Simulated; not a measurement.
# LuSe, a composed functional: a self-consistent calculation at fixed positions

Program: an electronic-structure code (development build), plane waves with its own PAW datasets. The cell is a known structure type with other elements put in, at an estimated volume. It was generated, and needn't be a real material.

## Input

Lengths are in Å, energies in eV and positions fractional. Keys for the starting density, mixing and convergence are left out.

```yaml
crystal:
  lattice:
    - [0.0, 2.743907, 2.743907]
    - [2.743907, 0.0, 2.743907]
    - [2.743907, 2.743907, 0.0]
  atoms:
    - { symbol: Lu, position: [0.0, 0.0, 0.0] }
    - { symbol: Se, position: [0.5, 0.5, 0.5] }
kpoints:
  mp_grid: { grid: [3, 3, 3], shift: [0, 0, 0] }
magnetization:
  spin_polarized: false
scf:
  occupations: { method: fermi_dirac, width: 0.1482 }
hamiltonian:
  pseudopotentials: { kind: paw }
  xc:
    exchange: pbe
    correlation: pbe
    exx: { coeff: 0.376, omega: 0.254 }
basis:
  ecutwfc: 420
```

## Result

The hybrid ran on the mesh above. Its free energy and density were then corrected to a 6×6×6 mesh, by adding the change that a PBE run showed between the two meshes.

- Free energy: -20206.8982 eV per cell, -10103.4491 eV per atom (its zero depends on the PAW datasets)
- Valence electrons: 41
- k-points at the start of the run: 4
- Spin: not polarised

Electrons near each atom are the smooth valence density's integral over a sphere (radii in Å: Lu 1.40, Se 1.40). The spheres may overlap, only waves up to 11 Å⁻¹ are summed, and the values aren't ionic charges.

| Atom | Electrons |
|---|---|
| Lu 1 | 22.98 |
| Se 2 | 15.41 |

Long-wave Fourier components of the smooth valence density, as its integral over the cell times exp(-iG·r), in electrons:

| h k l | d, Å | Re | Im |
|---|---|---|---|
| 0 0 1 | 3.168 | 6.41 | 0.00 |
| 0 1 0 | 3.168 | 6.41 | 0.00 |
| 1 0 0 | 3.168 | 6.41 | 0.00 |
| 1 1 1 | 3.168 | 6.41 | 0.00 |
| 0 1 1 | 2.744 | 26.5 | 0.00 |
| 1 0 1 | 2.744 | 26.5 | 0.00 |
| 1 1 0 | 2.744 | 26.5 | 0.00 |
| 1 2 1 | 1.940 | 19.7 | 0.00 |
| 2 1 1 | 1.940 | 19.7 | 0.00 |
| 0 1 -1 | 1.940 | 19.7 | 0.00 |
| 1 0 -1 | 1.940 | 19.7 | 0.00 |
| 1 1 2 | 1.940 | 19.7 | 0.00 |
| 1 -1 0 | 1.940 | 19.7 | 0.00 |
| 0 1 2 | 1.655 | 3.73 | 0.00 |

This state isn't known to be the ground state.
